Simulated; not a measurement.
# Sr2H2I2, a composed functional: a self-consistent calculation at fixed positions

Program: an electronic-structure code (development build), plane waves with its own PAW datasets. The cell is a known structure type with other elements put in, at an estimated volume, with no exact symmetry. It was generated, and needn't be a real material.

## Input

Lengths are in Å, energies in eV and positions fractional. Keys for the starting density, mixing and convergence are left out.

```yaml
crystal:
  lattice:
    - [4.37675226, -0.04212775, -0.01079005]
    - [-0.04212775, 4.40844615, -0.01803325]
    - [-0.02085869, -0.03486248, 8.53479979]
  atoms:
    - { symbol: Sr, position: [0.99749, 0.51974, 0.189768] }
    - { symbol: Sr, position: [0.473326, 0.016227, 0.79421] }
    - { symbol: H, position: [0.056808, 0.028021, 0.966491] }
    - { symbol: H, position: [0.499286, 0.485342, 0.996325] }
    - { symbol: I, position: [0.981959, 0.439471, 0.696787] }
    - { symbol: I, position: [0.504101, 0.952291, 0.282435] }
kpoints:
  mp_grid: { grid: [3, 3, 1], shift: [0, 0, 0] }
magnetization:
  spin_polarized: false
scf:
  occupations: { method: gaussian, width: 0.2328 }
hamiltonian:
  pseudopotentials: { kind: paw }
  xc:
    exchange: pbe
    correlation: pbe
    exx: { coeff: 0.156, omega: 0.102 }
basis:
  ecutwfc: 420
```

## Result

The hybrid ran on the mesh above. Its free energy and density were then corrected to a 4×4×2 mesh, by adding the change that a PBE run showed between the two meshes.

- Free energy: -22160.8354 eV per cell, -3693.4726 eV per atom (its zero depends on the PAW datasets)
- Valence electrons: 56
- k-points at the start of the run: 5
- Spin: not polarised

Electrons near each atom are the smooth valence density's integral over a sphere (radii in Å: Sr 1.40, H 0.66, I 1.40). The spheres may overlap, only waves up to 11 Å⁻¹ are summed, and the values aren't ionic charges.

| Atom | Electrons |
|---|---|
| Sr 1 | 8.00 |
| Sr 2 | 8.03 |
| H 3 | 0.62 |
| H 4 | 0.60 |
| I 5 | 15.22 |
| I 6 | 15.22 |

Long-wave Fourier components of the smooth valence density, as its integral over the cell times exp(-iG·r), in electrons:

| h k l | d, Å | Re | Im |
|---|---|---|---|
| 0 0 1 | 8.534 | -0.63 | 0.01 |
| 0 1 0 | 4.408 | 0.37 | -1.12 |
| 1 0 0 | 4.376 | -0.06 | 0.48 |
| 0 0 2 | 4.267 | -30.1 | -3.45 |
| 0 1 -1 | 3.929 | -8.49 | 11.6 |
| 0 1 1 | 3.903 | 10.0 | -10.3 |
| 1 0 -1 | 3.902 | -1.13 | -13.7 |
| 1 0 1 | 3.886 | -0.91 | 11.5 |
| 1 -1 0 | 3.136 | -27.9 | 3.95 |
| 0 1 -2 | 3.079 | 0.71 | -16.0 |
| 1 1 0 | 3.076 | -26.9 | -7.85 |
| 1 0 -2 | 3.063 | 0.65 | 15.1 |
| 0 1 2 | 3.053 | -5.12 | 15.8 |
| 1 0 2 | 3.047 | 3.06 | -16.7 |

This state isn't known to be the ground state.
